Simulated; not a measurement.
# Si2Co2Lu, PBE: a self-consistent calculation at fixed positions

Program: an electronic-structure code (development build), plane waves with its own PAW datasets. The cell is a known structure type with other elements put in, at an estimated volume. It was generated, and needn't be a real material.

## Input

Lengths are in Å, energies in eV and positions fractional. Keys for the starting density, mixing and convergence are left out.

```yaml
crystal:
  lattice:
    - [0.0, 3.886463, 0.0]
    - [3.886463, 0.0, 0.0]
    - [1.943232, 1.943232, -4.666737]
  atoms:
    - { symbol: Si, position: [0.375, 0.375, 0.25] }
    - { symbol: Si, position: [0.625, 0.625, 0.75] }
    - { symbol: Co, position: [0.75, 0.25, 0.5] }
    - { symbol: Co, position: [0.25, 0.75, 0.5] }
    - { symbol: Lu, position: [0.0, 0.0, 0.0] }
kpoints:
  mp_grid: { grid: [5, 5, 4], shift: [0.5, 0.5, 0.0] }
magnetization:
  spin_polarized: false
scf:
  occupations: { method: fermi_dirac }
  lower_state_search: "off"
hamiltonian:
  pseudopotentials: { kind: paw }
  xc: pbe
basis:
  ecutwfc: 420
```

## Result

- Free energy: -26260.3662 eV per cell, -5252.0732 eV per atom (its zero depends on the PAW datasets)
- Energy extrapolated to zero smearing: -26260.3138 eV per cell
- Valence electrons: 67
- k-points at the start of the run: 33
- Spin: not polarised

Electrons near each atom are the smooth valence density's integral over a sphere (radii in Å: Si 1.40, Co 1.39, Lu 1.40). The spheres may overlap, only waves up to 11 Å⁻¹ are summed, and the values aren't ionic charges.

| Atom | Electrons |
|---|---|
| Si 1 | 3.98 |
| Si 2 | 3.98 |
| Co 3 | 17.24 |
| Co 4 | 17.24 |
| Lu 5 | 22.96 |

Long-wave Fourier components of the smooth valence density, as its integral over the cell times exp(-iG·r), in electrons:

| h k l | d, Å | Re | Im |
|---|---|---|---|
| 0 0 1 | 4.667 | -8.88 | 0.00 |
| 0 1 0 | 3.588 | 16.5 | 0.00 |
| 0 1 1 | 3.588 | 16.5 | 0.00 |
| 1 0 0 | 3.588 | 16.5 | 0.00 |
| 1 0 1 | 3.588 | 16.5 | 0.00 |
| 1 1 1 | 2.748 | -6.19 | 0.00 |
| 1 -1 0 | 2.748 | -6.20 | 0.00 |
| 0 1 2 | 2.429 | 15.6 | 0.00 |
| 0 1 -1 | 2.429 | 15.6 | 0.00 |
| 1 0 2 | 2.429 | 15.6 | 0.00 |
| 1 0 -1 | 2.429 | 15.6 | 0.00 |
| 1 1 2 | 2.368 | 36.4 | 0.00 |
| 1 1 0 | 2.368 | 36.4 | 0.00 |
| 1 -1 1 | 2.368 | 36.4 | 0.00 |

This state isn't known to be the ground state.
